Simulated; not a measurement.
# Ca2Sn2Si2O10, a composed functional: a self-consistent calculation at fixed positions

Program: an electronic-structure code (development build), plane waves with its own PAW datasets. The cell is strained, with displaced atoms. It was generated, and needn't be a real material.

## Input

Lengths are in Å, energies in eV and positions fractional. Keys for the starting density, mixing and convergence are left out.

```yaml
crystal:
  lattice:
    - [-7.226095, 0.030886, -0.088402]
    - [-1.279664, -4.491532, 3.059652]
    - [-1.318037, 4.55444, 3.134432]
  atoms:
    - { symbol: Ca, position: [0.748883, 0.822093, 0.187469] }
    - { symbol: Ca, position: [0.248556, 0.182479, 0.819289] }
    - { symbol: Sn, position: [0.490928, 0.535614, 0.518475] }
    - { symbol: Sn, position: [0.017306, 0.501609, 0.487961] }
    - { symbol: Si, position: [0.259659, 0.812349, 0.170946] }
    - { symbol: Si, position: [0.763621, 0.163897, 0.801087] }
    - { symbol: O, position: [0.237427, 0.433148, 0.604] }
    - { symbol: O, position: [0.734637, 0.592796, 0.424106] }
    - { symbol: O, position: [0.095598, 0.107256, 0.251137] }
    - { symbol: O, position: [0.419854, 0.757723, 0.887277] }
    - { symbol: O, position: [0.888598, 0.907211, 0.777851] }
    - { symbol: O, position: [0.608658, 0.221393, 0.107485] }
    - { symbol: O, position: [0.636478, 0.181807, 0.611326] }
    - { symbol: O, position: [0.853296, 0.380888, 0.834363] }
    - { symbol: O, position: [0.397183, 0.809885, 0.36245] }
    - { symbol: O, position: [0.111943, 0.592917, 0.174794] }
kpoints:
  mp_grid: { grid: [3, 4, 4], shift: [0.0, 0.0, 0.5] }
magnetization:
  spin_polarized: false
scf:
  occupations: { method: fermi_dirac }
  lower_state_search: "off"
hamiltonian:
  pseudopotentials: { kind: paw }
  xc: { exchange: r2scan, correlation: pbesol }
basis:
  ecutwfc: 500
```

## Result

- Free energy: -22742.8567 eV per cell, -1421.4285 eV per atom (its zero depends on the PAW datasets)
- Energy extrapolated to zero smearing: -22742.8567 eV per cell
- Valence electrons: 116
- k-points at the start of the run: 24
- Spin: not polarised

Electrons near each atom are the smooth valence density's integral over a sphere (radii in Å: Ca 1.40, Sn 1.40, Si 1.40, O 0.95). The spheres may overlap, only waves up to 11 Å⁻¹ are summed, and the values aren't ionic charges.

| Atom | Electrons |
|---|---|
| Ca 1 | 8.53 |
| Ca 2 | 8.47 |
| Sn 3 | 12.80 |
| Sn 4 | 12.61 |
| Si 5 | 6.30 |
| Si 6 | 8.72 |
| O 7 | 5.91 |
| O 8 | 5.89 |
| O 9 | 5.86 |
| O 10 | 5.90 |
| O 11 | 6.00 |
| O 12 | 5.79 |
| O 13 | 5.91 |
| O 14 | 5.97 |
| O 15 | 5.91 |
| O 16 | 5.83 |

Long-wave Fourier components of the smooth valence density, as its integral over the cell times exp(-iG·r), in electrons:

| h k l | d, Å | Re | Im |
|---|---|---|---|
| 1 0 0 | 6.698 | -1.00 | 1.42 |
| 0 0 1 | 5.168 | -16.2 | 0.56 |
| 0 1 0 | 5.088 | -16.8 | 2.22 |
| 1 0 1 | 4.899 | 3.89 | -0.18 |
| 1 1 0 | 4.825 | -4.03 | -0.96 |
| 0 1 -1 | 4.522 | 8.81 | -1.86 |
| 1 -1 1 | 3.751 | -4.80 | -1.52 |
| 1 1 -1 | 3.745 | 4.02 | -2.61 |
| 1 0 -1 | 3.586 | 1.80 | 2.95 |
| 1 -1 0 | 3.561 | -1.79 | 7.68 |
| 2 0 0 | 3.349 | -0.86 | -3.09 |
| 1 1 1 | 3.342 | -1.05 | 4.12 |
| 2 0 1 | 3.324 | -29.2 | 0.02 |
| 2 1 0 | 3.299 | -28.7 | 7.98 |

This state isn't known to be the ground state.
